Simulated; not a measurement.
# Zr8O16, PBE +U: a self-consistent calculation at fixed positions

Program: an electronic-structure code (development build), plane waves with its own PAW datasets. The cell is a crystal's, with a point defect. It was generated, and needn't be a real material.

## Input

Lengths are in Å, energies in eV and positions fractional. Keys for the starting density, mixing and convergence are left out.

```yaml
crystal:
  lattice:
    - [0.0, 5.06419738, 5.06419738]
    - [5.06419738, 0.0, 5.06419738]
    - [5.06419738, 5.06419738, 0.0]
  atoms:
    - { symbol: Zr, position: [0.004307059, 0.004307059, 0.004307059] }
    - { symbol: Zr, position: [0.004307059, 0.004307059, 0.487078824] }
    - { symbol: Zr, position: [0.004307059, 0.487078824, 0.004307059] }
    - { symbol: Zr, position: [0.0, 0.5, 0.5] }
    - { symbol: Zr, position: [0.487078824, 0.004307059, 0.004307059] }
    - { symbol: Zr, position: [0.5, 0.0, 0.5] }
    - { symbol: Zr, position: [0.5, 0.5, 0.0] }
    - { symbol: Zr, position: [0.5, 0.5, 0.5] }
    - { symbol: O, position: [0.125, 0.125, 0.125] }
    - { symbol: O, position: [0.125, 0.125, 0.625] }
    - { symbol: O, position: [0.125, 0.625, 0.125] }
    - { symbol: O, position: [0.125, 0.625, 0.625] }
    - { symbol: O, position: [0.625, 0.125, 0.125] }
    - { symbol: O, position: [0.625, 0.125, 0.625] }
    - { symbol: O, position: [0.625, 0.625, 0.125] }
    - { symbol: O, position: [0.625, 0.625, 0.625] }
    - { symbol: O, position: [0.375, 0.375, 0.375] }
    - { symbol: O, position: [0.375, 0.375, 0.875] }
    - { symbol: O, position: [0.375, 0.875, 0.375] }
    - { symbol: O, position: [0.375, 0.875, 0.875] }
    - { symbol: O, position: [0.875, 0.375, 0.375] }
    - { symbol: O, position: [0.875, 0.375, 0.875] }
    - { symbol: O, position: [0.875, 0.875, 0.375] }
    - { symbol: O, position: [0.875, 0.875, 0.875], spin: 1.0 }
kpoints:
  mp_grid: { grid: [3, 3, 3], shift: [0.0, 0.0, 0.0] }
magnetization:
  spin_polarized: true
scf:
  occupations: { method: gaussian, width: 0.015 }
hamiltonian:
  pseudopotentials: { kind: paw }
  xc: pbe
  hubbard:
    projectors: all-electron-ortho-atomic
    sites: [{ species: O, l: p, u_eff: 8.37 }]
basis:
  ecutwfc: 420
total_charge: 1
```

## Result

- Free energy: -42548.8553 eV per cell, -1772.8690 eV per atom (its zero depends on the PAW datasets)
- Energy extrapolated to zero smearing: -42548.8553 eV per cell
- Valence electrons: 191
- k-points at the start of the run: 14 (the crystal's symmetry wasn't imposed)
- Spin: collinear
- Total spin moment of the cell: about 1.1 μB

Electrons near each atom are the smooth valence density's integral over a sphere (radii in Å: Zr 1.40, O 0.95). The spheres may overlap, only waves up to 11 Å⁻¹ are summed, and the values aren't ionic charges. The spin moments are the program's own, from other spheres that don't overlap.

| Atom | Electrons | Spin moment, μB |
|---|---|---|
| Zr 1 | 10.01 | 0.00 |
| Zr 2 | 10.01 | 0.00 |
| Zr 3 | 10.01 | 0.00 |
| Zr 4 | 9.98 | 0.00 |
| Zr 5 | 10.01 | 0.00 |
| Zr 6 | 9.98 | 0.00 |
| Zr 7 | 9.98 | 0.00 |
| Zr 8 | 9.98 | 0.00 |
| O 9 | 5.98 | 0.02 |
| O 10 | 5.90 | 0.07 |
| O 11 | 5.91 | 0.00 |
| O 12 | 5.91 | 0.00 |
| O 13 | 5.91 | 0.00 |
| O 14 | 5.91 | 0.00 |
| O 15 | 5.90 | 0.07 |
| O 16 | 5.92 | 0.00 |
| O 17 | 5.92 | 0.01 |
| O 18 | 5.93 | 0.00 |
| O 19 | 5.93 | 0.00 |
| O 20 | 5.93 | 0.00 |
| O 21 | 5.93 | 0.00 |
| O 22 | 5.93 | 0.00 |
| O 23 | 5.93 | 0.00 |
| O 24 | 5.62 | 0.80 |

Long-wave Fourier components of the smooth valence density, as its integral over the cell times exp(-iG·r), in electrons:

| h k l | d, Å | Re | Im |
|---|---|---|---|
| 0 0 1 | 5.848 | -0.18 | -1.62 |
| 0 1 0 | 5.848 | -0.18 | -1.62 |
| 1 0 0 | 5.848 | -0.18 | -1.62 |
| 1 1 1 | 5.848 | 0.18 | -1.62 |
| 0 1 1 | 5.064 | 0.00 | -2.10 |
| 1 0 1 | 5.064 | 0.00 | -2.10 |
| 1 1 0 | 5.064 | 0.00 | -1.97 |
| 0 1 -1 | 3.581 | -0.17 | 0.00 |
| 1 0 -1 | 3.581 | -0.17 | 0.00 |
| 1 1 2 | 3.581 | 0.32 | 0.00 |
| 1 -1 0 | 3.581 | -0.32 | 0.00 |
| 1 2 1 | 3.581 | 0.17 | 0.00 |
| 2 1 1 | 3.581 | 0.17 | 0.00 |
| 0 1 2 | 3.054 | 0.14 | -0.51 |

This state isn't known to be the ground state.
